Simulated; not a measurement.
# Ag6K2Te4, PBE: a self-consistent calculation at fixed positions

Program: an electronic-structure code (development build), plane waves with its own PAW datasets. The cell is a known structure type with other elements put in, then strained and with its atoms displaced. It was generated, and needn't be a real material.

## Input

Lengths are in Å, energies in eV and positions fractional. Keys for the starting density, mixing and convergence are left out.

```yaml
crystal:
  lattice:
    - [-0.023016, 4.385846, -0.050659]
    - [8.63265, -2.236524, 0.157548]
    - [3.795736, 0.071483, -8.079823]
  atoms:
    - { symbol: Ag, position: [0.718259, 0.404885, 0.547711] }
    - { symbol: Ag, position: [0.232283, 0.634306, 0.449304] }
    - { symbol: K, position: [0.084619, 0.250315, 0.99328] }
    - { symbol: K, position: [0.858787, 0.705829, 0.049142] }
    - { symbol: Ag, position: [0.636399, 0.203969, 0.385597] }
    - { symbol: Ag, position: [0.459099, 0.815879, 0.645434] }
    - { symbol: Te, position: [0.553225, 0.074904, 0.795331] }
    - { symbol: Te, position: [0.452273, 0.973951, 0.206605] }
    - { symbol: Te, position: [0.21894, 0.431891, 0.253602] }
    - { symbol: Te, position: [0.829314, 0.639057, 0.688515] }
    - { symbol: Ag, position: [0.989781, 0.114576, 0.580594] }
    - { symbol: Ag, position: [0.999739, 0.86284, 0.397826] }
kpoints:
  mp_grid: { grid: [4, 3, 3], shift: [0.0, 0.0, 0.5] }
magnetization:
  spin_polarized: false
scf:
  occupations: { method: fermi_dirac }
  lower_state_search: "off"
hamiltonian:
  pseudopotentials: { kind: paw }
  xc: pbe
basis:
  ecutwfc: 420
```

## Result

- Free energy: -76539.1292 eV per cell, -6378.2608 eV per atom (its zero depends on the PAW datasets)
- Energy extrapolated to zero smearing: -76539.1251 eV per cell
- Valence electrons: 196
- k-points at the start of the run: 19
- Spin: not polarised

Electrons near each atom are the smooth valence density's integral over a sphere (radii in Å: Ag 1.40, K 1.40, Te 1.40). The spheres may overlap, only waves up to 11 Å⁻¹ are summed, and the values aren't ionic charges.

| Atom | Electrons |
|---|---|
| Ag 1 | 18.14 |
| Ag 2 | 18.28 |
| K 3 | 7.88 |
| K 4 | 7.86 |
| Ag 5 | 18.20 |
| Ag 6 | 18.20 |
| Te 7 | 14.18 |
| Te 8 | 14.36 |
| Te 9 | 14.17 |
| Te 10 | 14.36 |
| Ag 11 | 18.22 |
| Ag 12 | 18.51 |

Long-wave Fourier components of the smooth valence density, as its integral over the cell times exp(-iG·r), in electrons:

| h k l | d, Å | Re | Im |
|---|---|---|---|
| 0 0 1 | 8.136 | -70.2 | -3.27 |
| 0 1 0 | 7.858 | 13.3 | 4.82 |
| 0 1 1 | 7.366 | -2.89 | -1.51 |
| 0 1 -1 | 4.758 | 12.0 | -10.3 |
| 0 1 2 | 4.433 | -3.41 | -0.73 |
| 0 2 1 | 4.298 | 31.6 | -7.13 |
| 1 -1 0 | 4.244 | -30.8 | -2.79 |
| 1 0 0 | 4.203 | -0.69 | 9.31 |
| 0 0 2 | 4.068 | 6.05 | -8.07 |
| 1 0 1 | 3.952 | -31.6 | -14.8 |
| 0 2 0 | 3.929 | -7.17 | -9.66 |
| 1 -1 -1 | 3.909 | 13.4 | 2.30 |
| 0 2 2 | 3.683 | -20.7 | -14.3 |
| 1 -1 1 | 3.632 | 14.7 | 8.67 |

This state isn't known to be the ground state.
